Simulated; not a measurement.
# TbRe2ClO4, PBE: a self-consistent calculation at fixed positions

Program: an electronic-structure code (development build), plane waves with its own PAW datasets. The cell is a known structure type with other elements put in, at an estimated volume. It was generated, and needn't be a real material.

## Input

Lengths are in Å, energies in eV and positions fractional. Keys for the starting density, mixing and convergence are left out.

```yaml
crystal:
  lattice:
    - [3.544843, 0.0, 0.0]
    - [0.0, 3.544843, 0.0]
    - [0.0, 0.0, 8.179207]
  atoms:
    - { symbol: Tb, position: [0.0, 0.0, 0.0] }
    - { symbol: Re, position: [0.5, 0.5, 0.7182] }
    - { symbol: Re, position: [0.5, 0.5, 0.2818] }
    - { symbol: Cl, position: [0.0, 0.0, 0.5] }
    - { symbol: O, position: [0.5, 0.0, 0.842] }
    - { symbol: O, position: [0.0, 0.5, 0.842] }
    - { symbol: O, position: [0.5, 0.0, 0.158] }
    - { symbol: O, position: [0.0, 0.5, 0.158] }
kpoints:
  mp_grid: { grid: [5, 5, 3], shift: [0.0, 0.0, 0.5] }
magnetization:
  spin_polarized: false
scf:
  occupations: { method: cold, width: 0.0776 }
  lower_state_search: "off"
hamiltonian:
  pseudopotentials: { kind: paw }
  xc: pbe
basis:
  ecutwfc: 420
```

## Result

- Free energy: -35021.2283 eV per cell, -4377.6535 eV per atom (its zero depends on the PAW datasets)
- Energy extrapolated to zero smearing: -35021.2228 eV per cell
- Valence electrons: 80
- k-points at the start of the run: 12
- Spin: not polarised

Electrons near each atom are the smooth valence density's integral over a sphere (radii in Å: Tb 1.40, Re 1.40, Cl 1.28, O 0.95). The spheres may overlap, only waves up to 11 Å⁻¹ are summed, and the values aren't ionic charges.

| Atom | Electrons |
|---|---|
| Tb 1 | 17.53 |
| Re 2 | 13.67 |
| Re 3 | 13.67 |
| Cl 4 | 6.12 |
| O 5 | 5.80 |
| O 6 | 5.80 |
| O 7 | 5.80 |
| O 8 | 5.80 |

Long-wave Fourier components of the smooth valence density, as its integral over the cell times exp(-iG·r), in electrons:

| h k l | d, Å | Re | Im |
|---|---|---|---|
| 0 0 1 | 8.179 | 18.3 | 0.00 |
| 0 0 2 | 4.090 | -8.58 | 0.00 |
| 0 1 0 | 3.545 | -1.64 | 0.00 |
| 1 0 0 | 3.545 | -1.64 | 0.00 |
| 0 1 1 | 3.252 | 12.1 | 0.00 |
| 0 1 -1 | 3.252 | 12.1 | 0.00 |
| 1 0 1 | 3.252 | 12.1 | 0.00 |
| 1 0 -1 | 3.252 | 12.1 | 0.00 |
| 0 0 3 | 2.726 | -0.70 | 0.00 |
| 0 1 2 | 2.679 | 26.7 | 0.00 |
| 0 1 -2 | 2.679 | 26.7 | 0.00 |
| 1 0 2 | 2.679 | 26.7 | 0.00 |
| 1 0 -2 | 2.679 | 26.7 | 0.00 |
| 1 1 0 | 2.507 | 10.4 | 0.00 |

This state isn't known to be the ground state.
